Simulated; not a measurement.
# La2F6, PBEsol: a self-consistent calculation at fixed positions

Program: an electronic-structure code (development build), plane waves with its own PAW datasets. The cell matches entry 9009994 of the Crystallography Open Database, at 0.979 times its volume per atom.

## Input

Lengths are in Å, energies in eV and positions fractional. Keys for the starting density, mixing and convergence are left out.

```yaml
crystal:
  lattice:
    - [4.11802915, 0.0, 0.0]
    - [-2.05901457, 3.5663145, 0.0]
    - [0.0, 0.0, 7.30086459]
  atoms:
    - { symbol: La, position: [0.33333, 0.66667, 0.25] }
    - { symbol: La, position: [0.66666, 0.33333, 0.75] }
    - { symbol: F, position: [0.0, 0.0, 0.25] }
    - { symbol: F, position: [0.0, 0.0, 0.75] }
    - { symbol: F, position: [0.33333, 0.66667, 0.57] }
    - { symbol: F, position: [0.66666, 0.33333, 0.07] }
    - { symbol: F, position: [0.33333, 0.66667, 0.93] }
    - { symbol: F, position: [0.66667, 0.33334, 0.43] }
kpoints:
  mp_grid: { grid: [5, 5, 3], shift: [0.0, 0.0, 0.0] }
magnetization:
  spin_polarized: false
scf:
  occupations: { method: fermi_dirac }
  lower_state_search: "off"
hamiltonian:
  pseudopotentials: { kind: paw }
  xc: pbesol
basis:
  ecutwfc: 420
```

## Result

- Free energy: -17141.5005 eV per cell, -2142.6876 eV per atom (its zero depends on the PAW datasets)
- Energy extrapolated to zero smearing: -17141.5005 eV per cell
- Valence electrons: 64
- k-points at the start of the run: 10
- Spin: not polarised

Electrons near each atom are the smooth valence density's integral over a sphere (radii in Å: La 1.40, F 0.96). The spheres may overlap, only waves up to 11 Å⁻¹ are summed, and the values aren't ionic charges.

| Atom | Electrons |
|---|---|
| La 1 | 8.15 |
| La 2 | 8.15 |
| F 3 | 6.74 |
| F 4 | 6.74 |
| F 5 | 6.71 |
| F 6 | 6.71 |
| F 7 | 6.71 |
| F 8 | 6.71 |

Long-wave Fourier components of the smooth valence density, as its integral over the cell times exp(-iG·r), in electrons:

| h k l | d, Å | Re | Im |
|---|---|---|---|
| 0 0 2 | 3.650 | -7.25 | 0.00 |
| 0 1 0 | 3.566 | -5.21 | 0.00 |
| 1 -1 0 | 3.566 | -5.21 | 0.00 |
| 1 0 0 | 3.566 | -5.21 | 0.00 |
| 1 -1 1 | 3.204 | -0.65 | 0.00 |
| 1 -1 -1 | 3.204 | 0.65 | 0.00 |
| 0 1 1 | 3.204 | -0.65 | 0.00 |
| 0 1 -1 | 3.204 | 0.65 | 0.00 |
| 1 0 1 | 3.204 | 0.65 | 0.00 |
| 1 0 -1 | 3.204 | -0.65 | 0.00 |
| 0 1 2 | 2.551 | -13.3 | 0.00 |
| 0 1 -2 | 2.551 | -13.3 | 0.00 |
| 1 0 2 | 2.551 | -13.3 | 0.00 |
| 1 0 -2 | 2.551 | -13.3 | 0.00 |

This state isn't known to be the ground state.
